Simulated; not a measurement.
# O12V4Ba4, PBE +U: a self-consistent calculation at fixed positions

Program: an electronic-structure code (development build), plane waves with its own PAW datasets. The cell is a known structure type with other elements put in, at an estimated volume. It was generated, and needn't be a real material.

## Input

Lengths are in Å, energies in eV and positions fractional. Keys for the starting density, mixing and convergence are left out.

```yaml
crystal:
  lattice:
    - [5.67327975, 9.82640126, 0.0]
    - [-2.83663988, 4.91320063, 0.0]
    - [0.0, 0.0, 4.77580608]
  atoms:
    - { symbol: O, position: [0.1482, 0.8518, 0.5] }
    - { symbol: O, position: [0.6482, 0.8518, 0.5] }
    - { symbol: O, position: [0.4259, 0.8518, 0.5] }
    - { symbol: O, position: [0.9259, 0.8518, 0.5] }
    - { symbol: O, position: [0.4259, 0.2964, 0.5] }
    - { symbol: O, position: [0.9259, 0.2964, 0.5] }
    - { symbol: V, position: [0.0, 0.0, 0.25594], spin: 2.0 }
    - { symbol: V, position: [0.5, 0.0, 0.25594], spin: 2.0 }
    - { symbol: V, position: [0.0, 0.0, 0.74406], spin: -2.0 }
    - { symbol: V, position: [0.5, 0.0, 0.74406], spin: -2.0 }
    - { symbol: Ba, position: [0.16665, 0.3334, 0.5] }
    - { symbol: Ba, position: [0.66665, 0.3334, 0.5] }
    - { symbol: Ba, position: [0.33335, 0.6666, 0.0] }
    - { symbol: Ba, position: [0.83335, 0.6666, 0.0] }
    - { symbol: O, position: [0.3518, 0.1482, 0.0] }
    - { symbol: O, position: [0.8518, 0.1482, 0.0] }
    - { symbol: O, position: [0.0741, 0.1482, 0.0] }
    - { symbol: O, position: [0.5741, 0.1482, 0.0] }
    - { symbol: O, position: [0.0741, 0.7036, 0.0] }
    - { symbol: O, position: [0.5741, 0.7036, 0.0] }
kpoints:
  mp_grid: { grid: [2, 4, 4], shift: [0.0, 0.0, 0.5] }
magnetization:
  spin_polarized: true
scf:
  occupations: { method: fermi_dirac }
hamiltonian:
  pseudopotentials: { kind: paw }
  xc: pbe
  hubbard:
    projectors: all-electron-ortho-atomic
    sites: [{ species: V, l: d, u_eff: 3.25 }]
basis:
  ecutwfc: 420
```

## Result

- Free energy: -42266.0966 eV per cell, -2113.3048 eV per atom (its zero depends on the PAW datasets)
- Energy extrapolated to zero smearing: -42266.0946 eV per cell
- Valence electrons: 164
- k-points at the start of the run: 16
- Spin: collinear
- Total spin moment of the cell: about 0.0 μB

Electrons near each atom are the smooth valence density's integral over a sphere (radii in Å: O 0.95, V 1.40, Ba 1.40). The spheres may overlap, only waves up to 11 Å⁻¹ are summed, and the values aren't ionic charges. The spin moments are the program's own, from other spheres that don't overlap.

| Atom | Electrons | Spin moment, μB |
|---|---|---|
| O 1 | 5.78 | 0.00 |
| O 2 | 5.78 | 0.00 |
| O 3 | 5.78 | 0.00 |
| O 4 | 5.78 | 0.00 |
| O 5 | 5.78 | 0.00 |
| O 6 | 5.78 | 0.00 |
| V 7 | 14.20 | 0.60 |
| V 8 | 14.20 | 0.60 |
| V 9 | 14.20 | -0.60 |
| V 10 | 14.20 | -0.60 |
| Ba 11 | 7.37 | 0.00 |
| Ba 12 | 7.37 | 0.00 |
| Ba 13 | 7.37 | 0.00 |
| Ba 14 | 7.37 | 0.00 |
| O 15 | 5.76 | 0.00 |
| O 16 | 5.76 | 0.00 |
| O 17 | 5.76 | 0.00 |
| O 18 | 5.76 | 0.00 |
| O 19 | 5.76 | 0.00 |
| O 20 | 5.76 | 0.00 |

Long-wave Fourier components of the smooth valence density, as its integral over the cell times exp(-iG·r), in electrons:

| h k l | d, Å | Re | Im |
|---|---|---|---|
| 0 1 0 | 4.913 | 49.4 | -0.02 |
| 2 0 0 | 4.913 | 49.4 | -0.02 |
| 2 1 0 | 4.913 | 49.4 | 0.02 |
| 0 0 1 | 4.776 | -1.46 | 0.00 |
| 0 1 1 | 3.425 | -1.35 | 2.07 |
| 0 1 -1 | 3.425 | -1.35 | 2.07 |
| 2 0 1 | 3.425 | -1.35 | 2.08 |
| 2 0 -1 | 3.425 | -1.35 | 2.08 |
| 2 1 1 | 3.425 | -1.35 | -2.07 |
| 2 1 -1 | 3.425 | -1.35 | -2.07 |
| 2 -1 0 | 2.837 | 28.6 | 0.00 |
| 2 2 0 | 2.837 | 28.6 | 0.00 |
| 4 1 0 | 2.837 | 28.6 | 0.00 |
| 0 2 0 | 2.457 | 1.98 | 0.00 |

This state isn't known to be the ground state.
